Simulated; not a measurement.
# Hg2N6Na2, r2SCAN: a self-consistent calculation at fixed positions

Program: an electronic-structure code (development build), plane waves with its own PAW datasets. The cell is a known structure type with other elements put in, then strained and with its atoms displaced. It was generated, and needn't be a real material.

## Input

Lengths are in Å, energies in eV and positions fractional. Keys for the starting density, mixing and convergence are left out.

```yaml
crystal:
  lattice:
    - [2.718368, 4.756751, -0.005042]
    - [-2.749232, 4.77457, 0.000358]
    - [0.005118, -3.179695, 5.278376]
  atoms:
    - { symbol: Hg, position: [0.357235, 0.345856, 0.017237] }
    - { symbol: Hg, position: [0.657775, 0.727111, 0.970037] }
    - { symbol: "N", position: [0.557584, 0.956911, 0.812141] }
    - { symbol: "N", position: [0.318898, 0.526879, 0.77868] }
    - { symbol: "N", position: [0.95337, 0.259383, 0.782342] }
    - { symbol: "N", position: [0.471518, 0.019225, 0.219437] }
    - { symbol: "N", position: [0.741704, 0.458373, 0.242469] }
    - { symbol: "N", position: [0.107704, 0.605538, 0.229201] }
    - { symbol: Na, position: [0.124295, 0.11502, 0.446071] }
    - { symbol: Na, position: [0.880331, 0.838909, 0.563317] }
kpoints:
  mp_grid: { grid: [4, 4, 4], shift: [0.0, 0.5, 0.0] }
magnetization:
  spin_polarized: false
scf:
  occupations: { method: fermi_dirac }
  lower_state_search: "off"
hamiltonian:
  pseudopotentials: { kind: paw }
  xc: r2scan
basis:
  ecutwfc: 500
```

## Result

- Free energy: -32916.2574 eV per cell, -3291.6257 eV per atom (its zero depends on the PAW datasets)
- Energy extrapolated to zero smearing: -32916.1188 eV per cell
- Valence electrons: 88
- k-points at the start of the run: 32
- Spin: not polarised

Electrons near each atom are the smooth valence density's integral over a sphere (radii in Å: Hg 1.40, N 1.02, Na 1.40). The spheres may overlap, only waves up to 11 Å⁻¹ are summed, and the values aren't ionic charges.

| Atom | Electrons |
|---|---|
| Hg 1 | 19.43 |
| Hg 2 | 19.72 |
| N 3 | 5.27 |
| N 4 | 4.56 |
| N 5 | 4.48 |
| N 6 | 4.66 |
| N 7 | 4.44 |
| N 8 | 4.67 |
| Na 9 | 8.44 |
| Na 10 | 8.56 |

Long-wave Fourier components of the smooth valence density, as its integral over the cell times exp(-iG·r), in electrons:

| h k l | d, Å | Re | Im |
|---|---|---|---|
| 0 0 1 | 5.277 | 23.1 | 1.41 |
| 1 1 -1 | 4.564 | -15.3 | 4.44 |
| 0 1 0 | 4.556 | -4.91 | 2.60 |
| 1 0 0 | 4.529 | -10.2 | 0.43 |
| 1 1 0 | 4.081 | -21.0 | 3.93 |
| 0 1 -1 | 4.074 | -13.5 | -1.77 |
| 1 0 -1 | 4.064 | -23.2 | 1.26 |
| 1 1 -2 | 3.046 | -25.0 | 5.26 |
| 0 1 1 | 3.044 | -20.3 | 3.03 |
| 1 0 1 | 3.032 | -29.1 | 0.11 |
| 1 2 -1 | 2.755 | 23.9 | -6.42 |
| 2 1 -1 | 2.739 | 24.5 | -5.92 |
| 1 -1 0 | 2.734 | 24.7 | 5.75 |
| 0 0 2 | 2.638 | 14.1 | 3.28 |

This state isn't known to be the ground state.
